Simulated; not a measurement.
# O7In2Ge2, PBEsol: a self-consistent calculation at fixed positions

Program: an electronic-structure code (development build), plane waves with its own PAW datasets. The cell matches entry 1530944 of the Crystallography Open Database, at 1.032 times its volume per atom.

## Input

Lengths are in Å, energies in eV and positions fractional. Keys for the starting density, mixing and convergence are left out.

```yaml
crystal:
  lattice:
    - [-3.32941281, 0.0, 4.40553561]
    - [1.0315117, -4.85285915, 0.0]
    - [3.32941281, 0.0, 4.40553561]
  atoms:
    - { symbol: O, position: [0.0, 0.0, 0.0] }
    - { symbol: O, position: [0.59, 0.782, 0.41] }
    - { symbol: O, position: [0.41, 0.218, 0.59] }
    - { symbol: O, position: [0.922, 0.289, 0.402] }
    - { symbol: O, position: [0.402, 0.711, 0.922] }
    - { symbol: O, position: [0.078, 0.711, 0.598] }
    - { symbol: O, position: [0.598, 0.289, 0.078] }
    - { symbol: In, position: [0.307, 0.5, 0.307] }
    - { symbol: In, position: [0.693, 0.5, 0.693] }
    - { symbol: Ge, position: [0.768, 0.092, 0.232] }
    - { symbol: Ge, position: [0.232, 0.908, 0.768] }
kpoints:
  mp_grid: { grid: [4, 4, 4], shift: [0.0, 0.5, 0.0] }
magnetization:
  spin_polarized: false
scf:
  occupations: { method: fermi_dirac }
  lower_state_search: "off"
hamiltonian:
  pseudopotentials: { kind: paw }
  xc: pbesol
basis:
  ecutwfc: 420
```

## Result

- Free energy: -23484.1291 eV per cell, -2134.9208 eV per atom (its zero depends on the PAW datasets)
- Energy extrapolated to zero smearing: -23484.1291 eV per cell
- Valence electrons: 96
- k-points at the start of the run: 20
- Spin: not polarised

Electrons near each atom are the smooth valence density's integral over a sphere (radii in Å: O 0.95, In 1.40, Ge 1.40). The spheres may overlap, only waves up to 11 Å⁻¹ are summed, and the values aren't ionic charges.

| Atom | Electrons |
|---|---|
| O 1 | 5.92 |
| O 2 | 5.77 |
| O 3 | 5.77 |
| O 4 | 5.76 |
| O 5 | 5.76 |
| O 6 | 5.76 |
| O 7 | 5.76 |
| In 8 | 11.52 |
| In 9 | 11.52 |
| Ge 10 | 15.29 |
| Ge 11 | 15.29 |

Long-wave Fourier components of the smooth valence density, as its integral over the cell times exp(-iG·r), in electrons:

| h k l | d, Å | Re | Im |
|---|---|---|---|
| 0 0 1 | 5.238 | -7.67 | 0.00 |
| 1 0 0 | 5.238 | -7.67 | 0.00 |
| 0 1 0 | 4.853 | 1.64 | 0.00 |
| 1 0 1 | 4.405 | 14.4 | 0.00 |
| 0 1 1 | 3.900 | -5.05 | 0.00 |
| 1 -1 0 | 3.900 | -5.05 | 0.00 |
| 0 1 -1 | 3.296 | 26.0 | 0.00 |
| 1 1 0 | 3.296 | 26.0 | 0.00 |
| 1 1 1 | 3.262 | 37.2 | 0.00 |
| 1 -1 1 | 3.262 | 37.2 | 0.00 |
| 1 0 -1 | 3.257 | -13.4 | 0.00 |
| 1 -1 -1 | 3.009 | -33.3 | 0.00 |
| 1 0 2 | 2.677 | 10.1 | 0.00 |
| 2 0 1 | 2.677 | 10.1 | 0.00 |

This state isn't known to be the ground state.
